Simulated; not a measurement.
# Cr2Ni2S4O2, PBE +U: a self-consistent calculation at fixed positions

Program: an electronic-structure code (development build), plane waves with its own PAW datasets. The cell is a known structure type with other elements put in, at an estimated volume. It was generated, and needn't be a real material.

## Input

Lengths are in Å, energies in eV and positions fractional. Keys for the starting density, mixing and convergence are left out.

```yaml
crystal:
  lattice:
    - [0.0, 0.0, 3.36145195]
    - [0.00881391, -7.21762658, 0.0]
    - [5.2278157, 0.0, 1.68072647]
  atoms:
    - { symbol: Cr, position: [0.5, 0.5, 0.0] }
    - { symbol: Cr, position: [0.0, 0.0, 0.0] }
    - { symbol: Ni, position: [0.26555, 0.79203, 0.4689] }
    - { symbol: Ni, position: [0.73445, 0.20797, 0.5311] }
    - { symbol: S, position: [0.5426, 0.8019, 0.9148] }
    - { symbol: S, position: [0.4574, 0.1981, 0.0852] }
    - { symbol: O, position: [0.8348, 0.9404, 0.3304] }
    - { symbol: O, position: [0.1652, 0.0596, 0.6696] }
    - { symbol: S, position: [0.865, 0.5299, 0.27] }
    - { symbol: S, position: [0.135, 0.4701, 0.73] }
kpoints:
  mp_grid: { grid: [6, 3, 4], shift: [0.0, 0.5, 0.5] }
magnetization:
  spin_polarized: true
scf:
  occupations: { method: fermi_dirac }
hamiltonian:
  pseudopotentials: { kind: paw }
  xc: pbe
  hubbard:
    projectors: all-electron-ortho-atomic
    sites:
      - { species: Cr, l: d, u_eff: 5.4 }
      - { species: Ni, l: d, u_eff: 5.39 }
basis:
  ecutwfc: 420
```

## Result

- Free energy: -23164.3158 eV per cell, -2316.4316 eV per atom (its zero depends on the PAW datasets)
- Energy extrapolated to zero smearing: -23164.2335 eV per cell
- Valence electrons: 100
- k-points at the start of the run: 36 (the crystal's symmetry wasn't imposed)
- Spin: collinear
- Total spin moment of the cell: about 4.6 μB

Electrons near each atom are the smooth valence density's integral over a sphere (radii in Å: Cr 1.40, Ni 1.38, S 1.32, O 0.95). The spheres may overlap, only waves up to 11 Å⁻¹ are summed, and the values aren't ionic charges. The spin moments are the program's own, from other spheres that don't overlap.

| Atom | Electrons | Spin moment, μB |
|---|---|---|
| Cr 1 | 14.41 | 2.58 |
| Cr 2 | 14.91 | 2.09 |
| Ni 3 | 17.08 | -1.60 |
| Ni 4 | 17.05 | 1.64 |
| S 5 | 5.63 | -0.24 |
| S 6 | 5.63 | -0.19 |
| O 7 | 5.71 | -0.18 |
| O 8 | 5.71 | -0.09 |
| S 9 | 5.52 | -0.21 |
| S 10 | 5.53 | -0.17 |

Long-wave Fourier components of the smooth valence density, as its integral over the cell times exp(-iG·r), in electrons:

| h k l | d, Å | Re | Im |
|---|---|---|---|
| 0 1 0 | 7.218 | 12.6 | 0.01 |
| 0 0 1 | 5.228 | -6.10 | -0.01 |
| 0 1 1 | 4.236 | -2.75 | -0.04 |
| 0 1 -1 | 4.231 | -16.1 | -0.02 |
| 0 2 0 | 3.609 | 3.88 | 0.02 |
| 1 0 1 | 3.200 | 0.16 | 0.03 |
| 1 0 0 | 3.200 | 0.16 | -0.03 |
| 0 2 1 | 2.972 | 38.4 | -0.03 |
| 0 2 -1 | 2.968 | 29.5 | -0.02 |
| 1 1 1 | 2.926 | -3.65 | 0.01 |
| 1 -1 0 | 2.926 | -3.65 | -0.01 |
| 1 -1 1 | 2.925 | 37.8 | 0.01 |
| 1 1 0 | 2.925 | 37.8 | -0.01 |
| 0 0 2 | 2.614 | 33.9 | 0.01 |

This state isn't known to be the ground state.
